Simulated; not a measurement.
# Te4Tm4, PBE: a self-consistent calculation at fixed positions

Program: an electronic-structure code (development build), plane waves with its own PAW datasets. The cell is strained, with displaced atoms. It was generated, and needn't be a real material.

## Input

Lengths are in Å, energies in eV and positions fractional. Keys for the starting density, mixing and convergence are left out.

```yaml
crystal:
  lattice:
    - [-6.22767, -0.023899, -0.003392]
    - [0.003392, -0.005644, 6.226559]
    - [3.13943, 6.248652, 3.109331]
  atoms:
    - { symbol: Te, position: [0.009527, 0.026178, 0.954255] }
    - { symbol: Te, position: [0.45826, 0.568265, 0.007049] }
    - { symbol: Te, position: [0.742676, 0.757801, 0.508029] }
    - { symbol: Te, position: [0.228306, 0.206492, 0.507651] }
    - { symbol: Tm, position: [0.738666, 0.303033, 0.481032] }
    - { symbol: Tm, position: [0.261477, 0.66476, 0.540717] }
    - { symbol: Tm, position: [0.982535, 0.525441, 0.97287] }
    - { symbol: Tm, position: [0.494474, 0.015059, 0.994843] }
kpoints:
  mp_grid: { grid: [3, 3, 3], shift: [0.0, 0.5, 0.5] }
magnetization:
  spin_polarized: false
scf:
  occupations: { method: fermi_dirac }
  lower_state_search: "off"
hamiltonian:
  pseudopotentials: { kind: paw }
  xc: pbe
basis:
  ecutwfc: 420
```

## Result

- Free energy: -79576.5020 eV per cell, -9947.0628 eV per atom (its zero depends on the PAW datasets)
- Energy extrapolated to zero smearing: -79575.7843 eV per cell
- Valence electrons: 156
- k-points at the start of the run: 14
- Spin: not polarised

Electrons near each atom are the smooth valence density's integral over a sphere (radii in Å: Te 1.40, Tm 1.40). The spheres may overlap, only waves up to 11 Å⁻¹ are summed, and the values aren't ionic charges.

| Atom | Electrons |
|---|---|
| Te 1 | 14.28 |
| Te 2 | 14.35 |
| Te 3 | 14.31 |
| Te 4 | 14.27 |
| Tm 5 | 20.92 |
| Tm 6 | 20.86 |
| Tm 7 | 20.92 |
| Tm 8 | 20.95 |

Long-wave Fourier components of the smooth valence density, as the integral over the cell of the density times exp(-iG·r), in electrons:

| h k l | d, Å | Re | Im |
|---|---|---|---|
| 0 0 1 | 6.239 | -0.04 | 11.7 |
| 1 0 -1 | 5.589 | -6.02 | -10.5 |
| 0 1 0 | 5.575 | -11.3 | 3.47 |
| 0 1 1 | 5.567 | 6.84 | 6.46 |
| 1 0 0 | 5.555 | -1.31 | -2.70 |
| 1 -1 -1 | 4.406 | -4.93 | 0.49 |
| 1 1 0 | 4.401 | -2.05 | -4.08 |
| 1 1 -1 | 3.608 | -22.3 | -0.92 |
| 1 -1 -2 | 3.606 | -29.9 | 3.37 |
| 1 -1 0 | 3.592 | -23.2 | 3.87 |
| 1 1 1 | 3.585 | -26.0 | -1.04 |
| 1 0 -2 | 3.471 | 9.14 | -11.8 |
| 0 1 -1 | 3.462 | 16.8 | 5.57 |
| 0 1 2 | 3.456 | 2.20 | 6.02 |

This state isn't known to be the ground state. Spin polarisation was switched off, and a magnetic state may lie much lower.
